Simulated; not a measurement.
# Ba4Bi4Zn2, a composed functional: a self-consistent calculation at fixed positions

Program: an electronic-structure code (development build), plane waves with its own PAW datasets. The cell is a slab in vacuum. It was generated, and needn't be a real material.

## Input

Lengths are in Å, energies in eV and positions fractional. Keys for the starting density, mixing and convergence are left out.

```yaml
crystal:
  lattice:
    - [7.119212, 0.0, 0.0]
    - [-3.398122, -8.060826, 0.0]
    - [0.0, 0.0, 22.74114952]
  atoms:
    - { symbol: Ba, position: [0.293584, 0.556455, 0.45237755] }
    - { symbol: Ba, position: [0.563948, 0.194615, 0.42347914] }
    - { symbol: Ba, position: [0.714786, 0.368128, 0.62622822] }
    - { symbol: Ba, position: [0.994242, 0.039055, 0.52762138] }
    - { symbol: Bi, position: [0.097612, 0.191895, 0.37377178] }
    - { symbol: Bi, position: [0.786066, 0.584006, 0.48593767] }
    - { symbol: Bi, position: [0.480884, 0.965713, 0.54046233] }
    - { symbol: Bi, position: [0.218871, 0.413474, 0.61275953] }
    - { symbol: Zn, position: [0.61889, 0.683831, 0.58461692] }
    - { symbol: Zn, position: [0.094428, 0.703769, 0.57794092] }
kpoints:
  mp_grid: { grid: [3, 3, 1], shift: [0.0, 0.0, 0.0] }
magnetization:
  spin_polarized: false
scf:
  occupations: { method: fermi_dirac }
  lower_state_search: "off"
hamiltonian:
  pseudopotentials: { kind: paw }
  xc: { exchange: r2scan, correlation: pbesol }
efield:
  axis: 3
  dipole_correction: true
  amplitude: -0.16
basis:
  ecutwfc: 500
```

## Result

- Free energy: -80266.7403 eV per cell, -8026.6740 eV per atom (its zero depends on the PAW datasets)
- Energy extrapolated to zero smearing: -80266.5985 eV per cell
- Valence electrons: 124
- k-points at the start of the run: 5
- Spin: not polarised

Electrons near each atom are the smooth valence density's integral over a sphere (radii in Å: Ba 1.40, Bi 1.40, Zn 1.40). The spheres may overlap, only waves up to 11 Å⁻¹ are summed, and the values aren't ionic charges.

| Atom | Electrons |
|---|---|
| Ba 1 | 7.34 |
| Ba 2 | 7.36 |
| Ba 3 | 7.34 |
| Ba 4 | 7.33 |
| Bi 5 | 12.86 |
| Bi 6 | 12.95 |
| Bi 7 | 12.95 |
| Bi 8 | 12.89 |
| Zn 9 | 10.99 |
| Zn 10 | 10.97 |

Long-wave Fourier components of the smooth valence density, as its integral over the cell times exp(-iG·r), in electrons:

| h k l | d, Å | Re | Im |
|---|---|---|---|
| 0 0 1 | 22.741 | -106 | 14.4 |
| 0 0 2 | 11.371 | 61.8 | -23.9 |
| 0 1 0 | 8.061 | -15.5 | -1.90 |
| 0 1 1 | 7.598 | -1.29 | -15.5 |
| 0 1 -1 | 7.598 | 25.0 | 8.55 |
| 0 0 3 | 7.580 | -14.1 | 25.7 |
| 0 1 2 | 6.576 | 18.5 | 29.9 |
| 0 1 -2 | 6.576 | -24.6 | 0.30 |
| 1 0 0 | 6.560 | 1.45 | -4.76 |
| 1 -1 0 | 6.464 | 5.28 | 3.83 |
| 1 0 1 | 6.303 | -1.43 | -3.73 |
| 1 0 -1 | 6.303 | 2.95 | 7.23 |
| 1 -1 1 | 6.218 | -2.21 | -7.43 |
| 1 -1 -1 | 6.218 | -2.96 | 5.74 |

This state isn't known to be the ground state.
